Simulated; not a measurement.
# O6Ti2Hg2, r2SCAN: a self-consistent calculation at fixed positions

Program: an electronic-structure code (development build), plane waves with its own PAW datasets. The cell is a slab in vacuum. It was generated, and needn't be a real material.

## Input

Lengths are in Å, energies in eV and positions fractional. Keys for the starting density, mixing and convergence are left out.

```yaml
crystal:
  lattice:
    - [5.346342, 0.0, 0.0]
    - [-0.01201, -5.470424, 0.0]
    - [0.0, 0.0, 16.04391]
  atoms:
    - { symbol: O, position: [0.364314, 0.123961, 0.192566] }
    - { symbol: O, position: [0.847922, 0.04945, 0.14956] }
    - { symbol: O, position: [0.224999, 0.865312, 0.056416] }
    - { symbol: O, position: [0.438494, 0.631964, 0.189144] }
    - { symbol: O, position: [0.942854, 0.53964, 0.146661] }
    - { symbol: O, position: [0.562914, 0.345811, 0.047844] }
    - { symbol: Ti, position: [0.632076, 0.341349, 0.169805] }
    - { symbol: Ti, position: [0.141449, 0.827002, 0.170379] }
    - { symbol: Hg, position: [0.645971, 0.852054, 0.04384] }
    - { symbol: Hg, position: [0.144725, 0.338389, 0.046812] }
kpoints:
  mp_grid: { grid: [4, 4, 1], shift: [0.5, 0.0, 0.0] }
magnetization:
  spin_polarized: false
scf:
  occupations: { method: fermi_dirac }
  lower_state_search: "off"
hamiltonian:
  pseudopotentials: { kind: paw }
  xc: r2scan
basis:
  ecutwfc: 500
```

## Result

- Free energy: -36076.2457 eV per cell, -3607.6246 eV per atom (its zero depends on the PAW datasets)
- Energy extrapolated to zero smearing: -36076.2286 eV per cell
- Valence electrons: 100
- k-points at the start of the run: 8
- Spin: not polarised

Electrons near each atom are the smooth valence density's integral over a sphere (radii in Å: O 0.95, Ti 1.40, Hg 1.40). The spheres may overlap, only waves up to 11 Å⁻¹ are summed, and the values aren't ionic charges.

| Atom | Electrons |
|---|---|
| O 1 | 5.65 |
| O 2 | 5.68 |
| O 3 | 5.58 |
| O 4 | 5.68 |
| O 5 | 5.71 |
| O 6 | 5.54 |
| Ti 7 | 11.57 |
| Ti 8 | 11.57 |
| Hg 9 | 18.33 |
| Hg 10 | 18.37 |

Long-wave Fourier components of the smooth valence density, as its integral over the cell times exp(-iG·r), in electrons:

| h k l | d, Å | Re | Im |
|---|---|---|---|
| 0 0 1 | 16.044 | 71.6 | -56.1 |
| 0 0 2 | 8.022 | 16.8 | -64.6 |
| 0 1 0 | 5.470 | 1.11 | -0.97 |
| 0 0 3 | 5.348 | -11.7 | -32.4 |
| 1 0 0 | 5.346 | -5.26 | -3.60 |
| 0 1 1 | 5.178 | 0.96 | -1.11 |
| 0 1 -1 | 5.178 | 1.25 | -0.92 |
| 1 0 1 | 5.072 | -5.03 | 1.47 |
| 1 0 -1 | 5.072 | 0.10 | -4.53 |
| 0 1 2 | 4.520 | 0.82 | -1.29 |
| 0 1 -2 | 4.520 | 1.66 | -0.91 |
| 1 0 2 | 4.449 | -0.24 | 1.18 |
| 1 0 -2 | 4.449 | 1.67 | 0.76 |
| 0 0 4 | 4.011 | 0.11 | -5.54 |

This state isn't known to be the ground state.
